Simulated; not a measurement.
# N2H2, PBE: a self-consistent calculation at fixed positions

Program: an electronic-structure code (development build), plane waves with its own PAW datasets. The system is an isolated atom, molecule or cluster in a periodic box.

## Input

Lengths are in Å, energies in eV and positions fractional. Keys for the starting density, mixing and convergence are left out.

```yaml
crystal:
  lattice:
    - [11.588261, 0.0, 0.0]
    - [0.0, 12.336006, 0.0]
    - [0.0, 0.0, 10.319395]
  atoms:
    - { symbol: "N", position: [0.476473739, 0.568228667, 0.492641006] }
    - { symbol: "N", position: [0.43869885, 0.466447526, 0.507358994] }
    - { symbol: H, position: [0.56130115, 0.587892787, 0.499979499] }
    - { symbol: H, position: [0.507575677, 0.412107213, 0.505389482] }
kpoints:
  mp_grid: { grid: [1, 1, 1], shift: [0.0, 0.0, 0.0] }
magnetization:
  spin_polarized: false
scf:
  occupations: { method: fermi_dirac }
  lower_state_search: "off"
hamiltonian:
  pseudopotentials: { kind: paw }
  xc: pbe
basis:
  ecutwfc: 420
```

## Result

- Free energy: -797.6646 eV per cell, -199.4161 eV per atom (its zero depends on the PAW datasets)
- Energy extrapolated to zero smearing: -797.6645 eV per cell
- Valence electrons: 12
- k-points at the start of the run: 1
- Spin: not polarised

Electrons near each atom are the smooth valence density's integral over a sphere (radii in Å: N 1.02, H 0.66). The spheres may overlap, only waves up to 11 Å⁻¹ are summed, and the values aren't ionic charges.

| Atom | Electrons |
|---|---|
| N 1 | 5.22 |
| N 2 | 5.18 |
| H 3 | 0.97 |
| H 4 | 0.93 |

Long-wave Fourier components of the smooth valence density, as its integral over the cell times exp(-iG·r), in electrons:

| h k l | d, Å | Re | Im |
|---|---|---|---|
| 0 1 0 | 12.336 | -10.8 | 1.07 |
| 1 0 0 | 11.588 | -11.1 | -2.40 |
| 0 0 1 | 10.319 | -11.5 | 0.02 |
| 1 1 0 | 8.446 | 9.82 | 1.18 |
| 1 -1 0 | 8.446 | 10.2 | 3.30 |
| 0 1 1 | 7.915 | 10.6 | -1.06 |
| 0 1 -1 | 7.915 | 10.2 | -0.99 |
| 1 0 1 | 7.707 | 10.7 | 2.29 |
| 1 0 -1 | 7.707 | 10.6 | 2.30 |
| 1 1 1 | 6.536 | -9.64 | -1.14 |
| 1 1 -1 | 6.536 | -9.24 | -1.11 |
| 1 -1 1 | 6.536 | -9.72 | -3.11 |
| 1 -1 -1 | 6.536 | -9.93 | -3.22 |
| 0 2 0 | 6.168 | 7.84 | -1.61 |

This state isn't known to be the ground state.
